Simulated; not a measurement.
# Zr10Te10Ge10, a composed functional: a self-consistent calculation at fixed positions

Program: an electronic-structure code (development build), plane waves with its own PAW datasets. The cell is a slab in vacuum. It was generated, and needn't be a real material.

## Input

Lengths are in Å, energies in eV and positions fractional. Keys for the starting density, mixing and convergence are left out.

```yaml
crystal:
  lattice:
    - [3.819983, 0.0, 0.0]
    - [-0.031208, -3.801515, 0.0]
    - [0.0, 0.0, 54.154752]
  atoms:
    - { symbol: Zr, position: [0.512532, 0.993821, 0.056224] }
    - { symbol: Zr, position: [0.522285, 0.007433, 0.215158] }
    - { symbol: Zr, position: [0.500125, 0.984079, 0.371859] }
    - { symbol: Zr, position: [0.487952, 0.987106, 0.527943] }
    - { symbol: Zr, position: [0.479497, 0.985717, 0.685225] }
    - { symbol: Zr, position: [0.982963, 0.458775, 0.136982] }
    - { symbol: Zr, position: [0.994259, 0.479074, 0.296705] }
    - { symbol: Zr, position: [0.008696, 0.482633, 0.451354] }
    - { symbol: Zr, position: [0.981351, 0.446158, 0.610337] }
    - { symbol: Zr, position: [0.022176, 0.428827, 0.765931] }
    - { symbol: Te, position: [0.526974, 0.985724, 0.118183] }
    - { symbol: Te, position: [0.482729, 0.995915, 0.27392] }
    - { symbol: Te, position: [0.475539, 0.981267, 0.433359] }
    - { symbol: Te, position: [0.487175, 0.981887, 0.589274] }
    - { symbol: Te, position: [0.509216, 0.966138, 0.745309] }
    - { symbol: Te, position: [0.998357, 0.521088, 0.076526] }
    - { symbol: Te, position: [0.955554, 0.471327, 0.231429] }
    - { symbol: Te, position: [0.988439, 0.486128, 0.39285] }
    - { symbol: Te, position: [0.989673, 0.455121, 0.548857] }
    - { symbol: Te, position: [0.010988, 0.454991, 0.705273] }
    - { symbol: Ge, position: [0.968245, 0.985503, 0.020234] }
    - { symbol: Ge, position: [0.997059, 0.000592, 0.174198] }
    - { symbol: Ge, position: [0.041088, 0.011335, 0.332864] }
    - { symbol: Ge, position: [0.987557, 0.998161, 0.490788] }
    - { symbol: Ge, position: [0.985431, 0.960699, 0.647003] }
    - { symbol: Ge, position: [0.504531, 0.501338, 0.020133] }
    - { symbol: Ge, position: [0.520498, 0.50017, 0.175426] }
    - { symbol: Ge, position: [0.517277, 0.454697, 0.334454] }
    - { symbol: Ge, position: [0.490476, 0.44848, 0.489497] }
    - { symbol: Ge, position: [0.498969, 0.446335, 0.64953] }
kpoints:
  mp_grid: { grid: [5, 5, 1], shift: [0.5, 0.5, 0.0] }
magnetization:
  spin_polarized: false
scf:
  occupations: { method: fermi_dirac }
  lower_state_search: "off"
hamiltonian:
  pseudopotentials: { kind: paw }
  xc: { exchange: { rpbe: 0.88, slater: 0.12 }, correlation: lyp }
basis:
  ecutwfc: 420
```

## Result

- Free energy: -154156.6042 eV per cell, -5138.5535 eV per atom (its zero depends on the PAW datasets)
- Energy extrapolated to zero smearing: -154156.3606 eV per cell
- Valence electrons: 420
- k-points at the start of the run: 13
- Spin: not polarised

Electrons near each atom are the smooth valence density's integral over a sphere (radii in Å: Zr 1.40, Te 1.40, Ge 1.40). The spheres may overlap, only waves up to 11 Å⁻¹ are summed, and the values aren't ionic charges.

| Atom | Electrons |
|---|---|
| Zr 1 | 10.24 |
| Zr 2 | 10.22 |
| Zr 3 | 10.12 |
| Zr 4 | 10.15 |
| Zr 5 | 10.21 |
| Zr 6 | 10.21 |
| Zr 7 | 10.12 |
| Zr 8 | 10.17 |
| Zr 9 | 10.14 |
| Zr 10 | 9.98 |
| Te 11 | 14.35 |
| Te 12 | 14.29 |
| Te 13 | 14.38 |
| Te 14 | 14.34 |
| Te 15 | 14.30 |
| Te 16 | 14.32 |
| Te 17 | 14.43 |
| Te 18 | 14.34 |
| Te 19 | 14.34 |
| Te 20 | 14.34 |
| Ge 21 | 13.02 |
| Ge 22 | 13.18 |
| Ge 23 | 13.26 |
| Ge 24 | 13.22 |
| Ge 25 | 13.24 |
| Ge 26 | 13.01 |
| Ge 27 | 13.17 |
| Ge 28 | 13.26 |
| Ge 29 | 13.22 |
| Ge 30 | 13.25 |

Long-wave Fourier components of the smooth valence density, as its integral over the cell times exp(-iG·r), in electrons:

| h k l | d, Å | Re | Im |
|---|---|---|---|
| 0 0 1 | 54.155 | -79.6 | -69.5 |
| 0 0 2 | 27.077 | -9.57 | -83.2 |
| 0 0 3 | 18.052 | 28.5 | -43.9 |
| 0 0 4 | 13.539 | 16.3 | -1.15 |
| 0 0 5 | 10.831 | -6.28 | -5.89 |
| 0 0 6 | 9.026 | 20.7 | -19.4 |
| 0 0 7 | 7.736 | -9.04 | -44.7 |
| 0 0 8 | 6.769 | 13.1 | -18.3 |
| 0 0 9 | 6.017 | 6.72 | -2.58 |
| 0 0 10 | 5.415 | -12.6 | -11.1 |
| 0 0 11 | 4.923 | -6.31 | -22.3 |
| 0 0 12 | 4.513 | 21.6 | -11.5 |
| 0 0 13 | 4.166 | -2.74 | -21.4 |
| 0 0 14 | 3.868 | -1.58 | -2.44 |

This state isn't known to be the ground state.
